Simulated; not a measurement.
# C2Ca4N2, Hartree-Fock: a self-consistent calculation at fixed positions

Program: an electronic-structure code (development build), plane waves with its own PAW datasets. The cell is a known structure type with other elements put in, at an estimated volume. It was generated, and needn't be a real material.

## Input

Lengths are in Å, energies in eV and positions fractional. Keys for the starting density, mixing and convergence are left out.

```yaml
crystal:
  lattice:
    - [3.281188, 0.0, 0.0]
    - [1.640594, -9.384643, 0.0]
    - [0.0, 0.0, -4.616145]
  atoms:
    - { symbol: C, position: [0.03863, 0.92274, 0.75] }
    - { symbol: C, position: [0.96137, 0.07726, 0.25] }
    - { symbol: Ca, position: [0.21876, 0.56248, 0.75] }
    - { symbol: Ca, position: [0.78124, 0.43752, 0.25] }
    - { symbol: "N", position: [0.80094, 0.39812, 0.75] }
    - { symbol: "N", position: [0.19906, 0.60188, 0.25] }
    - { symbol: Ca, position: [0.37994, 0.24012, 0.75] }
    - { symbol: Ca, position: [0.62006, 0.75988, 0.25] }
kpoints:
  mp_grid: { grid: [4, 1, 3], shift: [0, 0, 0] }
magnetization:
  spin_polarized: false
scf:
  occupations: { method: fermi_dirac }
hamiltonian:
  pseudopotentials: { kind: paw }
  xc: hf
basis:
  ecutwfc: 420
```

## Result

The hybrid ran on the mesh above. Its free energy and density were then corrected to a 6×2×4 mesh, by adding the change that a PBE run showed between the two meshes.

- Free energy: -8431.6640 eV per cell, -1053.9580 eV per atom (its zero depends on the PAW datasets)
- Valence electrons: 58
- k-points at the start of the run: 6
- Spin: not polarised

Electrons near each atom are the smooth valence density's integral over a sphere (radii in Å: C 1.06, Ca 1.40, N 1.02). The spheres may overlap, only waves up to 11 Å⁻¹ are summed, and the values aren't ionic charges.

| Atom | Electrons |
|---|---|
| C 1 | 2.96 |
| C 2 | 2.96 |
| Ca 3 | 8.86 |
| Ca 4 | 8.86 |
| N 5 | 5.12 |
| N 6 | 5.12 |
| Ca 7 | 8.61 |
| Ca 8 | 8.61 |

Long-wave Fourier components of the smooth valence density, as its integral over the cell times exp(-iG·r), in electrons:

| h k l | d, Å | Re | Im |
|---|---|---|---|
| 0 1 0 | 9.385 | -17.1 | 0.00 |
| 0 2 0 | 4.692 | 2.37 | 0.00 |
| 0 1 1 | 4.142 | 11.3 | 0.00 |
| 0 1 -1 | 4.142 | -11.3 | 0.00 |
| 0 2 1 | 3.291 | -1.89 | 0.00 |
| 0 2 -1 | 3.291 | 1.89 | 0.00 |
| 1 0 0 | 3.232 | 0.82 | 0.00 |
| 1 1 0 | 3.232 | 1.13 | 0.00 |
| 0 3 0 | 3.128 | -3.55 | 0.00 |
| 1 2 0 | 2.906 | -2.03 | 0.00 |
| 1 -1 0 | 2.906 | -2.62 | 0.00 |
| 1 0 1 | 2.648 | 11.5 | 0.00 |
| 1 0 -1 | 2.648 | -11.5 | 0.00 |
| 1 1 1 | 2.648 | -11.7 | 0.00 |

This state isn't known to be the ground state.
